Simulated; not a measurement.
# AuCaTi4O8, r2SCAN: a self-consistent calculation at fixed positions

Program: an electronic-structure code (development build), plane waves with its own PAW datasets. The cell is a known structure type with other elements put in, at an estimated volume. It was generated, and needn't be a real material.

## Input

Lengths are in Å, energies in eV and positions fractional. Keys for the starting density, mixing and convergence are left out.

```yaml
crystal:
  lattice:
    - [0.0, 5.17362734, 0.0]
    - [5.17362734, 0.0, 0.0]
    - [2.58681317, 2.58681317, -6.70409482]
  atoms:
    - { symbol: Au, position: [0.0, 0.0, 0.0] }
    - { symbol: Ca, position: [0.5, 0.5, 0.0] }
    - { symbol: Ti, position: [0.6178, 0.1178, 0.7644] }
    - { symbol: Ti, position: [0.1178, 0.6178, 0.7644] }
    - { symbol: Ti, position: [0.3822, 0.8822, 0.2356] }
    - { symbol: Ti, position: [0.8822, 0.3822, 0.2356] }
    - { symbol: O, position: [0.35, 0.35, 0.3] }
    - { symbol: O, position: [0.65, 0.65, 0.7] }
    - { symbol: O, position: [0.257, 0.257, 0.486] }
    - { symbol: O, position: [0.743, 0.743, 0.514] }
    - { symbol: O, position: [0.235, 0.235, 0.0] }
    - { symbol: O, position: [0.235, 0.765, 0.0] }
    - { symbol: O, position: [0.765, 0.765, 0.0] }
    - { symbol: O, position: [0.765, 0.235, 0.0] }
kpoints:
  mp_grid: { grid: [4, 4, 3], shift: [0.5, 0.5, 0.0] }
magnetization:
  spin_polarized: false
scf:
  occupations: { method: fermi_dirac }
  lower_state_search: "off"
hamiltonian:
  pseudopotentials: { kind: paw }
  xc: r2scan
basis:
  ecutwfc: 500
```

## Result

- Free energy: -29529.8652 eV per cell, -2109.2761 eV per atom (its zero depends on the PAW datasets)
- Energy extrapolated to zero smearing: -29529.6074 eV per cell
- Valence electrons: 125
- k-points at the start of the run: 16
- Spin: not polarised

Electrons near each atom are the smooth valence density's integral over a sphere (radii in Å: Au 1.40, Ca 1.40, Ti 1.40, O 0.95). The spheres may overlap, only waves up to 11 Å⁻¹ are summed, and the values aren't ionic charges.

| Atom | Electrons |
|---|---|
| Au 1 | 20.68 |
| Ca 2 | 10.35 |
| Ti 3 | 10.52 |
| Ti 4 | 10.52 |
| Ti 5 | 10.52 |
| Ti 6 | 10.52 |
| O 7 | 6.13 |
| O 8 | 6.13 |
| O 9 | 5.99 |
| O 10 | 5.99 |
| O 11 | 6.05 |
| O 12 | 6.05 |
| O 13 | 6.05 |
| O 14 | 6.05 |

Long-wave Fourier components of the smooth valence density, as its integral over the cell times exp(-iG·r), in electrons:

| h k l | d, Å | Re | Im |
|---|---|---|---|
| 0 0 1 | 6.704 | 37.4 | 0.00 |
| 0 1 0 | 4.827 | 2.92 | 0.00 |
| 0 1 1 | 4.827 | 2.92 | 0.00 |
| 1 0 0 | 4.827 | 2.92 | 0.00 |
| 1 0 1 | 4.827 | 2.92 | 0.00 |
| 1 -1 0 | 3.658 | 6.48 | 0.00 |
| 1 1 1 | 3.658 | 6.48 | 0.00 |
| 0 1 2 | 3.382 | 17.8 | 0.00 |
| 0 1 -1 | 3.382 | 17.8 | 0.00 |
| 1 0 2 | 3.382 | 17.8 | 0.00 |
| 1 0 -1 | 3.382 | 17.8 | 0.00 |
| 0 0 2 | 3.352 | 9.01 | 0.00 |
| 1 -1 1 | 3.211 | 3.83 | 0.00 |
| 1 1 0 | 3.211 | 3.83 | 0.00 |

This state isn't known to be the ground state.
